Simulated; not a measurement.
# DyF2, r2SCAN +U with spin-orbit coupling: a self-consistent calculation at fixed positions

Program: an electronic-structure code (development build), plane waves with its own PAW datasets. The cell is a known structure type with other elements put in, at an estimated volume, with no exact symmetry. It was generated, and needn't be a real material.

## Input

Lengths are in Å, energies in eV and positions fractional. Keys for the starting density, mixing and convergence are left out.

```yaml
crystal:
  lattice:
    - [0.0, 2.91465349, 2.91465349]
    - [2.91465349, 0.0, 2.91465349]
    - [2.91465349, 2.91465349, 0.0]
  atoms:
    - { symbol: Dy, position: [0.994213571, 0.995944164, 0.012759465] }
    - { symbol: F, position: [0.255869121, 0.246024275, 0.264563919] }
    - { symbol: F, position: [0.771989908, 0.755796018, 0.742772138] }
kpoints:
  mp_grid: { grid: [5, 5, 5], shift: [0.0, 0.0, 0.0] }
magnetization:
  noncollinear: true
  spin_orbit: true
scf:
  occupations: { method: fermi_dirac, width: 0.0214 }
hamiltonian:
  pseudopotentials: { kind: paw_fr }
  xc: r2scan
  hubbard:
    projectors: all-electron-ortho-atomic
    sites: [{ species: Dy, l: f, u: 5.79, j: 0.81 }]
basis:
  ecutwfc: 500
```

## Result

- Free energy: -12218.9087 eV per cell, -4072.9696 eV per atom (its zero depends on the PAW datasets)
- Energy extrapolated to zero smearing: -12218.9085 eV per cell
- Valence electrons: 34
- k-points at the start of the run: 63
- Spin: spinor wavefunctions, with every site's spin moment under 0.01 μB

Electrons near each atom are the smooth valence density's integral over a sphere (radii in Å: Dy 1.40, F 0.96). The spheres may overlap, only waves up to 11 Å⁻¹ are summed, and the values aren't ionic charges.

| Atom | Electrons |
|---|---|
| Dy 1 | 17.90 |
| F 2 | 6.74 |
| F 3 | 6.74 |

Eigenvalues of the Hubbard occupation matrices (spin and orbital together):

- Dy 1 4f: 0.00 0.00 0.01 0.01 0.99 0.99 1.00 1.00 1.00 1.00 1.00 1.00 1.00 1.00

Long-wave Fourier components of the smooth valence density, as its integral over the cell times exp(-iG·r), in electrons:

| h k l | d, Å | Re | Im |
|---|---|---|---|
| 0 1 0 | 3.366 | 14.2 | 0.35 |
| 1 0 0 | 3.366 | 14.4 | 0.45 |
| 1 1 1 | 3.366 | 13.7 | -0.24 |
| 0 0 1 | 3.366 | 13.0 | -1.09 |
| 0 1 1 | 2.915 | 1.66 | -0.38 |
| 1 0 1 | 2.915 | 1.72 | 0.66 |
| 1 1 0 | 2.915 | 1.72 | 1.80 |
| 1 1 2 | 2.061 | 17.3 | -2.05 |
| 1 -1 0 | 2.061 | 17.5 | -0.58 |
| 0 1 -1 | 2.061 | 17.4 | 1.11 |
| 1 0 -1 | 2.061 | 17.3 | 0.53 |
| 1 2 1 | 2.061 | 17.4 | -0.94 |
| 2 1 1 | 2.061 | 17.3 | -1.51 |
| 0 1 2 | 1.758 | 8.06 | -1.03 |

A later search on this cell and these settings reached a state 1733 meV per atom lower, so the state above isn't the ground state. An open f shell has many self-consistent states, and a run often ends in a higher one.
